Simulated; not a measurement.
# Ge6Fe3, PBE: a self-consistent calculation at fixed positions

Program: an electronic-structure code (development build), plane waves with its own PAW datasets. The cell is a known structure type with other elements put in, then strained and with its atoms displaced. It was generated, and needn't be a real material.

## Input

Lengths are in Å, energies in eV and positions fractional. Keys for the starting density, mixing and convergence are left out.

```yaml
crystal:
  lattice:
    - [2.380919, 4.097596, -0.042534]
    - [-2.438462, 4.130818, -0.033945]
    - [-0.011705, -0.060179, 6.628713]
  atoms:
    - { symbol: Ge, position: [0.147001, 0.16018, 0.497561] }
    - { symbol: Ge, position: [0.824211, 0.346408, 0.837047] }
    - { symbol: Ge, position: [0.684937, 0.162051, 0.164645] }
    - { symbol: Ge, position: [0.830659, 0.824203, 0.50194] }
    - { symbol: Ge, position: [0.174218, 0.671496, 0.833507] }
    - { symbol: Ge, position: [0.330053, 0.844182, 0.172449] }
    - { symbol: Fe, position: [0.496781, 0.493162, 0.488434] }
    - { symbol: Fe, position: [0.495569, 0.999031, 0.833466] }
    - { symbol: Fe, position: [0.98859, 0.497968, 0.169368] }
kpoints:
  mp_grid: { grid: [4, 4, 3], shift: [0.5, 0.5, 0.0] }
magnetization:
  spin_polarized: false
scf:
  occupations: { method: fermi_dirac }
  lower_state_search: "off"
hamiltonian:
  pseudopotentials: { kind: paw }
  xc: pbe
basis:
  ecutwfc: 420
```

## Result

- Free energy: -39208.8028 eV per cell, -4356.5336 eV per atom (its zero depends on the PAW datasets)
- Energy extrapolated to zero smearing: -39208.6303 eV per cell
- Valence electrons: 132
- k-points at the start of the run: 24
- Spin: not polarised

Electrons near each atom are the smooth valence density's integral over a sphere (radii in Å: Ge 1.40, Fe 1.40). The spheres may overlap, only waves up to 11 Å⁻¹ are summed, and the values aren't ionic charges.

| Atom | Electrons |
|---|---|
| Ge 1 | 13.13 |
| Ge 2 | 13.12 |
| Ge 3 | 13.15 |
| Ge 4 | 13.13 |
| Ge 5 | 13.09 |
| Ge 6 | 13.16 |
| Fe 7 | 15.70 |
| Fe 8 | 15.69 |
| Fe 9 | 15.72 |

Long-wave Fourier components of the smooth valence density, as its integral over the cell times exp(-iG·r), in electrons:

| h k l | d, Å | Re | Im |
|---|---|---|---|
| 0 0 1 | 6.628 | -0.16 | -1.55 |
| 0 1 0 | 4.184 | -1.76 | 0.30 |
| 1 0 0 | 4.133 | -0.76 | 1.70 |
| 1 1 0 | 4.113 | -0.21 | -3.34 |
| 0 1 -1 | 3.548 | 3.38 | -3.66 |
| 0 1 1 | 3.528 | 1.15 | 2.94 |
| 1 0 -1 | 3.527 | 0.14 | 5.09 |
| 1 1 -1 | 3.524 | -2.98 | 0.04 |
| 1 0 1 | 3.488 | 2.22 | -4.01 |
| 1 1 1 | 3.466 | -5.38 | -1.63 |
| 0 0 2 | 3.314 | -0.44 | 2.56 |
| 0 1 -2 | 2.606 | -1.40 | -1.28 |
| 1 1 -2 | 2.604 | 3.55 | -0.42 |
| 1 0 -2 | 2.601 | -2.68 | 6.74 |

This state isn't known to be the ground state.
